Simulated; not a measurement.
# LuKS2, r2SCAN: a self-consistent calculation at fixed positions

Program: an electronic-structure code (development build), plane waves with its own PAW datasets. The cell is disordered. It was generated, and needn't be a real material.

## Input

Lengths are in Å, energies in eV and positions fractional. Keys for the starting density, mixing and convergence are left out.

```yaml
crystal:
  lattice:
    - [4.980661, 0.698436, -0.038835]
    - [-0.66224, 4.986846, 0.615253]
    - [0.32803, 0.624431, 4.431217]
  atoms:
    - { symbol: Lu, position: [0.558414, 0.548923, 0.465491] }
    - { symbol: K, position: [0.883239, 0.978144, 0.83137] }
    - { symbol: S, position: [0.313566, 0.08391, 0.317581] }
    - { symbol: S, position: [0.147111, 0.452443, 0.955194] }
kpoints:
  mp_grid: { grid: [4, 4, 4], shift: [0.0, 0.5, 0.5] }
magnetization:
  spin_polarized: false
scf:
  occupations: { method: fermi_dirac }
  lower_state_search: "off"
hamiltonian:
  pseudopotentials: { kind: paw }
  xc: r2scan
basis:
  ecutwfc: 500
```

## Result

- Free energy: -18099.9095 eV per cell, -4524.9774 eV per atom (its zero depends on the PAW datasets)
- Energy extrapolated to zero smearing: -18099.8813 eV per cell
- Valence electrons: 46
- k-points at the start of the run: 32
- Spin: not polarised

Electrons near each atom are the smooth valence density's integral over a sphere (radii in Å: Lu 1.40, K 1.40, S 1.32). The spheres may overlap, only waves up to 11 Å⁻¹ are summed, and the values aren't ionic charges.

| Atom | Electrons |
|---|---|
| Lu 1 | 22.60 |
| K 2 | 7.91 |
| S 3 | 5.28 |
| S 4 | 5.27 |

Long-wave Fourier components of the smooth valence density, as its integral over the cell times exp(-iG·r), in electrons:

| h k l | d, Å | Re | Im |
|---|---|---|---|
| 1 0 0 | 5.011 | -13.6 | 4.24 |
| 0 1 0 | 4.910 | -13.5 | 3.75 |
| 0 0 1 | 4.332 | -14.3 | -1.15 |
| 0 1 1 | 3.740 | 15.1 | -0.30 |
| 1 -1 0 | 3.534 | 22.4 | 1.91 |
| 1 1 0 | 3.481 | 12.8 | -7.22 |
| 1 0 1 | 3.425 | 17.4 | 3.37 |
| 1 0 -1 | 3.147 | 23.5 | -13.9 |
| 1 1 1 | 3.091 | -20.5 | 16.0 |
| 1 -1 -1 | 2.912 | -9.89 | 6.06 |
| 0 1 -1 | 2.910 | 15.3 | -9.78 |
| 1 -1 1 | 2.592 | -19.0 | 4.17 |
| 2 0 0 | 2.506 | 10.2 | -6.51 |
| 0 2 0 | 2.455 | 18.5 | -8.12 |

This state isn't known to be the ground state.
